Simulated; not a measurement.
# Cl4PtK2, HSE06: a self-consistent calculation at fixed positions

Program: an electronic-structure code (development build), plane waves with its own PAW datasets. The cell is strained, with displaced atoms. It was generated, and needn't be a real material.

## Input

Lengths are in Å, energies in eV and positions fractional. Keys for the starting density, mixing and convergence are left out.

```yaml
crystal:
  lattice:
    - [7.034695, 0.025742, 0.012169]
    - [0.025742, 6.797947, -0.007283]
    - [0.007185, -0.0043, 4.162388]
  atoms:
    - { symbol: Cl, position: [0.23433, 0.239956, 0.007563] }
    - { symbol: Cl, position: [0.772283, 0.228796, 0.010581] }
    - { symbol: Cl, position: [0.769718, 0.76756, 0.987108] }
    - { symbol: Cl, position: [0.238259, 0.761819, 0.994226] }
    - { symbol: Pt, position: [0.997932, 0.007337, 0.996183] }
    - { symbol: K, position: [0.990978, 0.507693, 0.494196] }
    - { symbol: K, position: [0.497837, 0.003094, 0.495153] }
kpoints:
  mp_grid: { grid: [2, 2, 3], shift: [0, 0, 0] }
magnetization:
  spin_polarized: false
scf:
  occupations: { method: methfessel_paxton, width: 0.0144 }
hamiltonian:
  pseudopotentials: { kind: paw }
  xc: hse06
basis:
  ecutwfc: 420
```

## Result

The hybrid ran on the mesh above. Its free energy and density were then corrected to a 3×3×4 mesh, by adding the change that a PBE run showed between the two meshes.

- Free energy: -19933.1004 eV per cell, -2847.5858 eV per atom (its zero depends on the PAW datasets)
- Valence electrons: 64
- k-points at the start of the run: 8
- Spin: not polarised

Electrons near each atom are the smooth valence density's integral over a sphere (radii in Å: Cl 1.28, Pt 1.40, K 1.40). The spheres may overlap, only waves up to 11 Å⁻¹ are summed, and the values aren't ionic charges.

| Atom | Electrons |
|---|---|
| Cl 1 | 6.31 |
| Cl 2 | 6.40 |
| Cl 3 | 6.32 |
| Cl 4 | 6.28 |
| Pt 5 | 17.21 |
| K 6 | 7.82 |
| K 7 | 7.82 |

Long-wave Fourier components of the smooth valence density, as its integral over the cell times exp(-iG·r), in electrons:

| h k l | d, Å | Re | Im |
|---|---|---|---|
| 1 0 0 | 7.035 | 19.0 | 0.45 |
| 0 1 0 | 6.798 | 18.5 | -0.48 |
| 1 1 0 | 4.907 | 1.04 | -0.15 |
| 1 -1 0 | 4.870 | 1.09 | 0.71 |
| 0 0 1 | 4.162 | 20.5 | -0.08 |
| 1 0 1 | 3.588 | 14.1 | 0.10 |
| 1 0 -1 | 3.577 | 14.3 | -0.41 |
| 0 1 -1 | 3.553 | 14.9 | -1.04 |
| 0 1 1 | 3.546 | 12.9 | -0.39 |
| 2 0 0 | 3.517 | 7.02 | 1.91 |
| 0 2 0 | 3.399 | 6.94 | -1.98 |
| 1 1 1 | 3.175 | 21.9 | 0.27 |
| 1 1 -1 | 3.173 | 22.1 | -0.52 |
| 1 -1 1 | 3.170 | 22.0 | 2.80 |

This state isn't known to be the ground state.
